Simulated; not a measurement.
# Ga2Ag2W2O2, r2SCAN: a self-consistent calculation at fixed positions

Program: an electronic-structure code (development build), plane waves with its own PAW datasets. The cell is a known structure type with other elements put in, at an estimated volume. It was generated, and needn't be a real material.

## Input

Lengths are in Å, energies in eV and positions fractional. Keys for the starting density, mixing and convergence are left out.

```yaml
crystal:
  lattice:
    - [3.50140276, 0.0, 0.0]
    - [0.0, 3.50140276, 0.0]
    - [0.0, 0.0, 9.73637934]
  atoms:
    - { symbol: Ga, position: [0.25, 0.25, 0.8912] }
    - { symbol: Ga, position: [0.75, 0.75, 0.1088] }
    - { symbol: Ag, position: [0.25, 0.25, 0.3447] }
    - { symbol: Ag, position: [0.75, 0.75, 0.6553] }
    - { symbol: W, position: [0.25, 0.25, 0.596] }
    - { symbol: W, position: [0.75, 0.75, 0.404] }
    - { symbol: O, position: [0.75, 0.25, 0.0] }
    - { symbol: O, position: [0.25, 0.75, 0.0] }
kpoints:
  mp_grid: { grid: [5, 5, 2], shift: [0.0, 0.0, 0.0] }
magnetization:
  spin_polarized: false
scf:
  occupations: { method: fermi_dirac }
  lower_state_search: "off"
hamiltonian:
  pseudopotentials: { kind: paw }
  xc: r2scan
basis:
  ecutwfc: 500
```

## Result

- Free energy: -44711.9852 eV per cell, -5588.9981 eV per atom (its zero depends on the PAW datasets)
- Energy extrapolated to zero smearing: -44711.8599 eV per cell
- Valence electrons: 104
- k-points at the start of the run: 12
- Spin: not polarised

Electrons near each atom are the smooth valence density's integral over a sphere (radii in Å: Ga 1.40, Ag 1.40, W 1.40, O 0.95). The spheres may overlap, only waves up to 11 Å⁻¹ are summed, and the values aren't ionic charges.

| Atom | Electrons |
|---|---|
| Ga 1 | 12.27 |
| Ga 2 | 12.27 |
| Ag 3 | 18.69 |
| Ag 4 | 18.69 |
| W 5 | 12.46 |
| W 6 | 12.46 |
| O 7 | 5.76 |
| O 8 | 5.76 |

Long-wave Fourier components of the smooth valence density, as its integral over the cell times exp(-iG·r), in electrons:

| h k l | d, Å | Re | Im |
|---|---|---|---|
| 0 0 1 | 9.736 | -10.9 | 0.00 |
| 0 0 2 | 4.868 | 11.0 | 0.00 |
| 0 1 1 | 3.295 | -0.94 | 0.00 |
| 0 1 -1 | 3.295 | 0.94 | 0.00 |
| 1 0 1 | 3.295 | -0.94 | 0.00 |
| 1 0 -1 | 3.295 | 0.94 | 0.00 |
| 0 0 3 | 3.245 | 30.3 | 0.00 |
| 0 1 2 | 2.842 | 26.9 | 0.00 |
| 0 1 -2 | 2.842 | -26.9 | 0.00 |
| 1 0 2 | 2.842 | 26.9 | 0.00 |
| 1 0 -2 | 2.842 | -26.9 | 0.00 |
| 1 1 0 | 2.476 | -40.9 | 0.00 |
| 1 -1 0 | 2.476 | 40.9 | 0.00 |
| 0 0 4 | 2.434 | -30.2 | 0.00 |

This state isn't known to be the ground state.
